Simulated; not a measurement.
# PtTl, PBE: a self-consistent calculation at fixed positions

Program: an electronic-structure code (development build), plane waves with its own PAW datasets. The cell is a known structure type with other elements put in, then strained and with its atoms displaced. It was generated, and needn't be a real material.

## Input

Lengths are in Å, energies in eV and positions fractional. Keys for the starting density, mixing and convergence are left out.

```yaml
crystal:
  lattice:
    - [3.446043, 0.03512, 0.030702]
    - [0.03512, 3.478367, 0.013531]
    - [0.030702, 0.013531, 3.545856]
  atoms:
    - { symbol: Pt, position: [0.004719, 0.98506, 0.964447] }
    - { symbol: Tl, position: [0.521654, 0.467468, 0.446069] }
kpoints:
  mp_grid: { grid: [5, 5, 5], shift: [0.5, 0.5, 0.0] }
magnetization:
  spin_polarized: false
scf:
  occupations: { method: fermi_dirac }
  lower_state_search: "off"
hamiltonian:
  pseudopotentials: { kind: paw }
  xc: pbe
basis:
  ecutwfc: 420
```

## Result

- Free energy: -23966.8139 eV per cell, -11983.4070 eV per atom (its zero depends on the PAW datasets)
- Energy extrapolated to zero smearing: -23966.7986 eV per cell
- Valence electrons: 31
- k-points at the start of the run: 63
- Spin: not polarised

Electrons near each atom are the smooth valence density's integral over a sphere (radii in Å: Pt 1.40, Tl 1.40). The spheres may overlap, only waves up to 11 Å⁻¹ are summed, and the values aren't ionic charges.

| Atom | Electrons |
|---|---|
| Pt 1 | 16.77 |
| Tl 2 | 11.26 |

Long-wave Fourier components of the smooth valence density, as its integral over the cell times exp(-iG·r), in electrons:

| h k l | d, Å | Re | Im |
|---|---|---|---|
| 0 0 1 | 3.545 | 4.53 | 0.07 |
| 0 1 0 | 3.478 | 4.46 | -0.47 |
| 1 0 0 | 3.445 | 4.39 | 0.71 |
| 1 0 1 | 2.493 | 14.1 | 2.81 |
| 0 1 1 | 2.492 | 13.1 | 5.59 |
| 0 1 -1 | 2.474 | 14.1 | -1.86 |
| 1 1 0 | 2.473 | 14.2 | 0.94 |
| 1 0 -1 | 2.450 | 13.1 | -4.60 |
| 1 -1 0 | 2.423 | 13.5 | -2.80 |
| 1 1 1 | 2.045 | 2.70 | 0.30 |
| 1 1 -1 | 2.011 | 2.65 | 0.01 |
| 1 -1 1 | 2.007 | 2.54 | 0.65 |
| 1 -1 -1 | 1.994 | 3.02 | 0.23 |
| 0 0 2 | 1.773 | 6.89 | 4.05 |

This state isn't known to be the ground state.
